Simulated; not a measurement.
# Ru2Au2, a composed functional: a self-consistent calculation at fixed positions

Program: an electronic-structure code (development build), plane waves with its own PAW datasets. The cell is a known structure type with other elements put in, then strained and with its atoms displaced. It was generated, and needn't be a real material.

## Input

Lengths are in Å, energies in eV and positions fractional. Keys for the starting density, mixing and convergence are left out.

```yaml
crystal:
  lattice:
    - [4.00239, 0.043878, 0.022635]
    - [0.043878, 4.015875, 0.01118]
    - [0.02139, 0.010565, 3.843685]
  atoms:
    - { symbol: Ru, position: [0.985952, 0.508857, 0.482938] }
    - { symbol: Ru, position: [0.474922, 0.013966, 0.538954] }
    - { symbol: Au, position: [0.978446, 0.013396, 0.994636] }
    - { symbol: Au, position: [0.490406, 0.552872, 0.009917] }
kpoints:
  mp_grid: { grid: [5, 5, 5], shift: [0.0, 0.0, 0.5] }
magnetization:
  spin_polarized: false
scf:
  occupations: { method: fermi_dirac, width: 0.0644 }
  lower_state_search: "off"
hamiltonian:
  pseudopotentials: { kind: paw }
  xc: { exchange: r2scan, correlation: pbe }
basis:
  ecutwfc: 500
```

## Result

- Free energy: -38101.2516 eV per cell, -9525.3129 eV per atom (its zero depends on the PAW datasets)
- Energy extrapolated to zero smearing: -38101.2138 eV per cell
- Valence electrons: 70
- k-points at the start of the run: 63
- Spin: not polarised

Electrons near each atom are the smooth valence density's integral over a sphere (radii in Å: Ru 1.40, Au 1.40). The spheres may overlap, only waves up to 11 Å⁻¹ are summed, and the values aren't ionic charges.

| Atom | Electrons |
|---|---|
| Ru 1 | 15.08 |
| Ru 2 | 15.13 |
| Au 3 | 18.11 |
| Au 4 | 18.12 |

Long-wave Fourier components of the smooth valence density, as its integral over the cell times exp(-iG·r), in electrons:

| h k l | d, Å | Re | Im |
|---|---|---|---|
| 0 1 0 | 4.015 | 0.70 | 3.08 |
| 1 0 0 | 4.002 | 0.00 | 0.25 |
| 0 0 1 | 3.844 | 5.12 | 1.17 |
| 1 1 0 | 2.866 | 3.60 | -3.40 |
| 1 -1 0 | 2.804 | 3.20 | 3.12 |
| 1 0 1 | 2.788 | -0.02 | -0.66 |
| 0 1 1 | 2.784 | 1.30 | 7.04 |
| 0 1 -1 | 2.769 | 0.31 | -1.23 |
| 1 0 -1 | 2.757 | -0.68 | 3.42 |
| 1 1 1 | 2.311 | 31.2 | -2.38 |
| 1 1 -1 | 2.285 | 30.8 | 0.01 |
| 1 -1 1 | 2.269 | 30.2 | 6.66 |
| 1 -1 -1 | 2.261 | 29.1 | 8.84 |
| 0 2 0 | 2.008 | 24.1 | -7.22 |

This state isn't known to be the ground state.
